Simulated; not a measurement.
# AlLi2Si2, BLYP: a self-consistent calculation at fixed positions

Program: an electronic-structure code (development build), plane waves with its own PAW datasets. The cell is a crystal's, with a point defect. It was generated, and needn't be a real material.

## Input

Lengths are in Å, energies in eV and positions fractional. Keys for the starting density, mixing and convergence are left out.

```yaml
crystal:
  lattice:
    - [-3.001707, 0.092481, 3.052534]
    - [2.945593, -0.005454, 2.99642]
    - [-0.097935, 5.76563, 0.087028]
  atoms:
    - { symbol: Al, position: [0.498143, 0.502959, 0.483261] }
    - { symbol: Li, position: [0.014606, 0.969065, 0.49197] }
    - { symbol: Li, position: [0.499028, 0.496121, 0.000335] }
    - { symbol: Si, position: [0.983287, 0.482457, 0.261607] }
    - { symbol: Si, position: [0.536566, 0.009822, 0.76658] }
kpoints:
  mp_grid: { grid: [4, 4, 3], shift: [0.0, 0.5, 0.0] }
magnetization:
  spin_polarized: false
scf:
  occupations: { method: fermi_dirac }
  lower_state_search: "off"
hamiltonian:
  pseudopotentials: { kind: paw }
  xc: blyp
basis:
  ecutwfc: 420
```

## Result

- Free energy: -2228.4234 eV per cell, -445.6847 eV per atom (its zero depends on the PAW datasets)
- Energy extrapolated to zero smearing: -2228.3787 eV per cell
- Valence electrons: 17
- k-points at the start of the run: 24
- Spin: not polarised

Electrons near each atom are the smooth valence density's integral over a sphere (radii in Å: Al 1.40, Li 1.40, Si 1.40). The spheres may overlap, only waves up to 11 Å⁻¹ are summed, and the values aren't ionic charges.

| Atom | Electrons |
|---|---|
| Al 1 | 2.12 |
| Li 2 | 2.87 |
| Li 3 | 2.83 |
| Si 4 | 3.22 |
| Si 5 | 3.07 |

Long-wave Fourier components of the smooth valence density, as its integral over the cell times exp(-iG·r), in electrons:

| h k l | d, Å | Re | Im |
|---|---|---|---|
| 0 0 1 | 5.761 | -1.81 | -0.33 |
| 1 0 0 | 4.277 | -1.27 | 0.52 |
| 0 1 0 | 4.201 | -1.35 | 0.03 |
| 1 0 1 | 3.510 | -3.59 | -2.94 |
| 0 1 -1 | 3.400 | -2.79 | -3.36 |
| 0 1 1 | 3.389 | -2.87 | 2.43 |
| 1 0 -1 | 3.364 | -3.20 | 3.06 |
| 1 1 0 | 3.023 | 2.05 | 0.33 |
| 1 -1 0 | 2.972 | 1.97 | -0.37 |
| 0 0 2 | 2.881 | 2.26 | 0.61 |
| 1 1 1 | 2.709 | -0.63 | -0.16 |
| 1 -1 1 | 2.678 | -0.31 | 0.40 |
| 1 1 -1 | 2.646 | 0.12 | 0.02 |
| 1 -1 -1 | 2.607 | 0.03 | 0.56 |

This state isn't known to be the ground state.
